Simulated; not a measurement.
# FeSnAg2S4, r2SCAN +U: a self-consistent calculation at fixed positions

Program: an electronic-structure code (development build), plane waves with its own PAW datasets. The cell is strained, with displaced atoms. It was generated, and needn't be a real material.

## Input

Lengths are in Å, energies in eV and positions fractional. Keys for the starting density, mixing and convergence are left out.

```yaml
crystal:
  lattice:
    - [0.041535, 5.791215, 0.001152]
    - [5.950039, 0.041535, -0.078286]
    - [3.070527, 2.915275, -5.592428]
  atoms:
    - { symbol: Fe, position: [0.001983, 0.004917, 0.989054] }
    - { symbol: Sn, position: [0.497151, 0.49492, 0.999328] }
    - { symbol: Ag, position: [0.246591, 0.745165, 0.495331] }
    - { symbol: Ag, position: [0.761939, 0.243962, 0.494799] }
    - { symbol: S, position: [0.362186, 0.391235, 0.736308] }
    - { symbol: S, position: [0.617331, 0.094304, 0.27579] }
    - { symbol: S, position: [0.890838, 0.868976, 0.735609] }
    - { symbol: S, position: [0.098122, 0.606669, 0.284846] }
kpoints:
  mp_grid: { grid: [4, 4, 3], shift: [0.5, 0.0, 0.5] }
magnetization:
  spin_polarized: true
scf:
  occupations: { method: fermi_dirac, width: 0.0366 }
hamiltonian:
  pseudopotentials: { kind: paw }
  xc: r2scan
  hubbard:
    projectors: all-electron-ortho-atomic
    sites: [{ species: Fe, l: d, u_eff: 6.68 }]
basis:
  ecutwfc: 500
```

## Result

- Free energy: -29356.2571 eV per cell, -3669.5321 eV per atom (its zero depends on the PAW datasets)
- Energy extrapolated to zero smearing: -29356.2571 eV per cell
- Valence electrons: 92
- k-points at the start of the run: 24
- Spin: collinear
- Total spin moment of the cell: about 4.0 μB

Electrons near each atom are the smooth valence density's integral over a sphere (radii in Å: Fe 1.40, Sn 1.40, Ag 1.40, S 1.32). The spheres may overlap, only waves up to 11 Å⁻¹ are summed, and the values aren't ionic charges. The spin moments are the program's own, from other spheres that don't overlap.

| Atom | Electrons | Spin moment, μB |
|---|---|---|
| Fe 1 | 14.83 | 3.70 |
| Sn 2 | 12.05 | 0.00 |
| Ag 3 | 18.34 | 0.01 |
| Ag 4 | 18.20 | 0.01 |
| S 5 | 5.39 | 0.00 |
| S 6 | 5.36 | 0.01 |
| S 7 | 5.40 | 0.00 |
| S 8 | 5.40 | 0.01 |

Eigenvalues of the Hubbard occupation matrices (spin up; spin down):

- Fe 1 3d: 1.00 1.00 1.00 1.00 1.00; 0.02 0.04 0.05 0.06 0.99

Long-wave Fourier components of the smooth valence density, as its integral over the cell times exp(-iG·r), in electrons:

| h k l | d, Å | Re | Im |
|---|---|---|---|
| 0 0 1 | 5.552 | -10.4 | 0.09 |
| 0 1 1 | 5.302 | 2.49 | -0.84 |
| 0 1 0 | 5.186 | 2.60 | -0.04 |
| 1 0 0 | 5.136 | 5.19 | -0.55 |
| 1 0 1 | 5.133 | 1.88 | 0.89 |
| 1 1 1 | 4.179 | -7.40 | -0.10 |
| 1 -1 0 | 4.120 | -7.33 | 2.47 |
| 1 1 2 | 3.369 | 47.9 | -9.02 |
| 1 -1 -1 | 3.339 | 48.0 | -15.5 |
| 1 1 0 | 3.310 | 46.1 | 12.2 |
| 1 -1 1 | 3.279 | 47.9 | 12.0 |
| 0 1 2 | 3.181 | 3.18 | 0.33 |
| 1 0 -1 | 3.120 | 0.99 | -1.07 |
| 1 0 2 | 3.118 | 3.85 | 1.53 |

This state isn't known to be the ground state.
